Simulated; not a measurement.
# Rh4Sb7, PBE: a self-consistent calculation at fixed positions

Program: an electronic-structure code (development build), plane waves with its own PAW datasets. The cell is a crystal's, with a point defect. It was generated, and needn't be a real material.

## Input

Lengths are in Å, energies in eV and positions fractional. Keys for the starting density, mixing and convergence are left out.

```yaml
crystal:
  lattice:
    - [5.980063, -0.009528, -0.05979]
    - [-0.010724, 6.542303, 0.025379]
    - [-0.064628, 0.024371, 6.371106]
  atoms:
    - { symbol: Rh, position: [0.009379, 0.005555, 0.006037] }
    - { symbol: Rh, position: [0.995242, 0.986767, 0.499801] }
    - { symbol: Rh, position: [0.505979, 0.486756, 0.259094] }
    - { symbol: Rh, position: [0.520146, 0.509493, 0.724921] }
    - { symbol: Sb, position: [0.194363, 0.345522, 0.980225] }
    - { symbol: Sb, position: [0.802711, 0.635206, 0.991312] }
    - { symbol: Sb, position: [0.798139, 0.647385, 0.497718] }
    - { symbol: Sb, position: [0.684329, 0.14508, 0.241144] }
    - { symbol: Sb, position: [0.693362, 0.114162, 0.736975] }
    - { symbol: Sb, position: [0.332511, 0.857778, 0.256366] }
    - { symbol: Sb, position: [0.314341, 0.841435, 0.766965] }
kpoints:
  mp_grid: { grid: [3, 3, 3], shift: [0.5, 0.0, 0.0] }
magnetization:
  spin_polarized: false
scf:
  occupations: { method: fermi_dirac, width: 0.0368 }
  lower_state_search: "off"
hamiltonian:
  pseudopotentials: { kind: paw }
  xc: pbe
basis:
  ecutwfc: 420
```

## Result

- Free energy: -71004.3256 eV per cell, -6454.9387 eV per atom (its zero depends on the PAW datasets)
- Energy extrapolated to zero smearing: -71004.3075 eV per cell
- Valence electrons: 173
- k-points at the start of the run: 14
- Spin: not polarised

Electrons near each atom are the smooth valence density's integral over a sphere (radii in Å: Rh 1.40, Sb 1.40). The spheres may overlap, only waves up to 11 Å⁻¹ are summed, and the values aren't ionic charges.

| Atom | Electrons |
|---|---|
| Rh 1 | 16.53 |
| Rh 2 | 16.43 |
| Rh 3 | 16.47 |
| Rh 4 | 16.53 |
| Sb 5 | 13.15 |
| Sb 6 | 13.19 |
| Sb 7 | 13.33 |
| Sb 8 | 13.26 |
| Sb 9 | 13.22 |
| Sb 10 | 13.20 |
| Sb 11 | 13.22 |

Long-wave Fourier components of the smooth valence density, as its integral over the cell times exp(-iG·r), in electrons:

| h k l | d, Å | Re | Im |
|---|---|---|---|
| 0 1 0 | 6.542 | 9.26 | 12.1 |
| 0 0 1 | 6.370 | 10.1 | 1.27 |
| 1 0 0 | 5.979 | -8.48 | 15.1 |
| 0 1 1 | 4.582 | -7.46 | -11.9 |
| 0 1 -1 | 4.546 | -0.79 | -10.0 |
| 1 -1 0 | 4.420 | 29.8 | -8.95 |
| 1 1 0 | 4.407 | 41.7 | -6.30 |
| 1 0 -1 | 4.404 | 6.89 | -15.3 |
| 1 0 1 | 4.316 | 6.73 | -11.0 |
| 1 -1 -1 | 3.666 | 5.52 | 6.52 |
| 1 1 -1 | 3.640 | -12.8 | 0.71 |
| 1 1 1 | 3.608 | -10.7 | -2.80 |
| 1 -1 1 | 3.598 | -1.74 | 9.20 |
| 0 2 0 | 3.271 | 31.3 | -8.69 |

This state isn't known to be the ground state.
